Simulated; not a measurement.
# Zr2Cu6S4, r2SCAN: a self-consistent calculation at fixed positions

Program: an electronic-structure code (development build), plane waves with its own PAW datasets. The cell is a known structure type with other elements put in, then strained and with its atoms displaced. It was generated, and needn't be a real material.

## Input

Lengths are in Å, energies in eV and positions fractional. Keys for the starting density, mixing and convergence are left out.

```yaml
crystal:
  lattice:
    - [0.04859, 3.60333, 0.012005]
    - [7.154491, -1.710347, -0.008186]
    - [3.069305, 0.015429, -7.305438]
  atoms:
    - { symbol: Zr, position: [0.132905, 0.281571, 0.93302] }
    - { symbol: Zr, position: [0.858237, 0.727854, 0.058831] }
    - { symbol: Cu, position: [0.590509, 0.183699, 0.390712] }
    - { symbol: Cu, position: [0.407137, 0.836954, 0.642123] }
    - { symbol: Cu, position: [0.667149, 0.360291, 0.571063] }
    - { symbol: Cu, position: [0.325358, 0.640267, 0.425463] }
    - { symbol: Cu, position: [0.040041, 0.123474, 0.586097] }
    - { symbol: Cu, position: [0.953946, 0.879418, 0.42678] }
    - { symbol: S, position: [0.496187, 0.946421, 0.292273] }
    - { symbol: S, position: [0.520488, 0.027839, 0.7537] }
    - { symbol: S, position: [0.238808, 0.370266, 0.349196] }
    - { symbol: S, position: [0.860381, 0.62842, 0.660671] }
kpoints:
  mp_grid: { grid: [5, 3, 3], shift: [0.5, 0.0, 0.5] }
magnetization:
  spin_polarized: false
scf:
  occupations: { method: fermi_dirac }
  lower_state_search: "off"
hamiltonian:
  pseudopotentials: { kind: paw }
  xc: r2scan
basis:
  ecutwfc: 500
```

## Result

- Free energy: -51796.0105 eV per cell, -4316.3342 eV per atom (its zero depends on the PAW datasets)
- Energy extrapolated to zero smearing: -51795.8929 eV per cell
- Valence electrons: 162
- k-points at the start of the run: 23
- Spin: not polarised

Electrons near each atom are the smooth valence density's integral over a sphere (radii in Å: Zr 1.40, Cu 1.40, S 1.32). The spheres may overlap, only waves up to 11 Å⁻¹ are summed, and the values aren't ionic charges.

| Atom | Electrons |
|---|---|
| Zr 1 | 9.71 |
| Zr 2 | 9.70 |
| Cu 3 | 19.67 |
| Cu 4 | 19.62 |
| Cu 5 | 19.15 |
| Cu 6 | 19.24 |
| Cu 7 | 19.76 |
| Cu 8 | 19.96 |
| S 9 | 6.16 |
| S 10 | 6.09 |
| S 11 | 6.00 |
| S 12 | 5.82 |

Long-wave Fourier components of the smooth valence density, as its integral over the cell times exp(-iG·r), in electrons:

| h k l | d, Å | Re | Im |
|---|---|---|---|
| 0 0 1 | 7.304 | -77.1 | 4.39 |
| 0 1 0 | 6.616 | 18.8 | -0.42 |
| 0 1 1 | 6.256 | -8.07 | 6.44 |
| 0 1 -1 | 4.165 | -17.7 | -0.54 |
| 0 1 2 | 3.900 | -2.66 | -6.35 |
| 0 0 2 | 3.652 | 37.1 | 1.70 |
| 0 2 1 | 3.579 | -5.31 | 0.80 |
| 1 0 0 | 3.500 | -6.32 | -0.12 |
| 1 -1 0 | 3.453 | -6.43 | -0.96 |
| 0 2 0 | 3.308 | -28.9 | 3.89 |
| 1 0 1 | 3.281 | 15.0 | 0.27 |
| 1 -1 -1 | 3.260 | 15.2 | 5.97 |
| 0 2 2 | 3.128 | -2.61 | -4.35 |
| 1 0 -1 | 3.044 | 8.90 | -1.52 |

This state isn't known to be the ground state.
